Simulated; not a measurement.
# O2Br2Bi2, r2SCAN: a self-consistent calculation at fixed positions

Program: an electronic-structure code (development build), plane waves with its own PAW datasets. The cell is strained, with displaced atoms. It was generated, and needn't be a real material.

## Input

Lengths are in Å, energies in eV and positions fractional. Keys for the starting density, mixing and convergence are left out.

```yaml
crystal:
  lattice:
    - [3.92168, 0.020328, -0.078141]
    - [0.020328, 3.84248, -0.012523]
    - [-0.161182, -0.025831, 7.6769]
  atoms:
    - { symbol: O, position: [0.982531, 0.050468, 0.007177] }
    - { symbol: O, position: [0.516665, 0.487376, 0.012877] }
    - { symbol: Br, position: [0.975894, 0.55301, 0.656455] }
    - { symbol: Br, position: [0.467374, 0.03107, 0.360531] }
    - { symbol: Bi, position: [0.014884, 0.532744, 0.163295] }
    - { symbol: Bi, position: [0.446296, 0.972167, 0.834559] }
kpoints:
  mp_grid: { grid: [5, 5, 3], shift: [0.5, 0.0, 0.5] }
magnetization:
  spin_polarized: false
scf:
  occupations: { method: fermi_dirac }
  lower_state_search: "off"
hamiltonian:
  pseudopotentials: { kind: paw }
  xc: r2scan
basis:
  ecutwfc: 500
```

## Result

- Free energy: -31546.4698 eV per cell, -5257.7450 eV per atom (its zero depends on the PAW datasets)
- Energy extrapolated to zero smearing: -31546.4698 eV per cell
- Valence electrons: 56
- k-points at the start of the run: 38
- Spin: not polarised

Electrons near each atom are the smooth valence density's integral over a sphere (radii in Å: O 0.95, Br 1.40, Bi 1.40). The spheres may overlap, only waves up to 11 Å⁻¹ are summed, and the values aren't ionic charges.

| Atom | Electrons |
|---|---|
| O 1 | 5.71 |
| O 2 | 5.70 |
| Br 3 | 6.18 |
| Br 4 | 6.16 |
| Bi 5 | 12.69 |
| Bi 6 | 12.61 |

Long-wave Fourier components of the smooth valence density, as its integral over the cell times exp(-iG·r), in electrons:

| h k l | d, Å | Re | Im |
|---|---|---|---|
| 0 0 1 | 7.672 | 17.7 | -0.30 |
| 1 0 0 | 3.919 | 0.53 | -3.30 |
| 0 1 0 | 3.842 | 0.01 | 2.21 |
| 0 0 2 | 3.836 | -1.51 | -1.09 |
| 1 0 -1 | 3.549 | -0.20 | 8.38 |
| 0 1 -1 | 3.444 | 0.70 | -10.0 |
| 1 0 1 | 3.434 | 1.48 | -9.62 |
| 0 1 1 | 3.427 | -2.04 | 9.21 |
| 1 0 -2 | 2.799 | -2.96 | 19.1 |
| 1 1 0 | 2.758 | -9.44 | -1.92 |
| 1 -1 0 | 2.730 | -10.2 | -3.01 |
| 0 1 -2 | 2.723 | -1.11 | -19.9 |
| 0 1 2 | 2.706 | 1.35 | 13.5 |
| 1 0 2 | 2.687 | 1.82 | -13.5 |

This state isn't known to be the ground state.
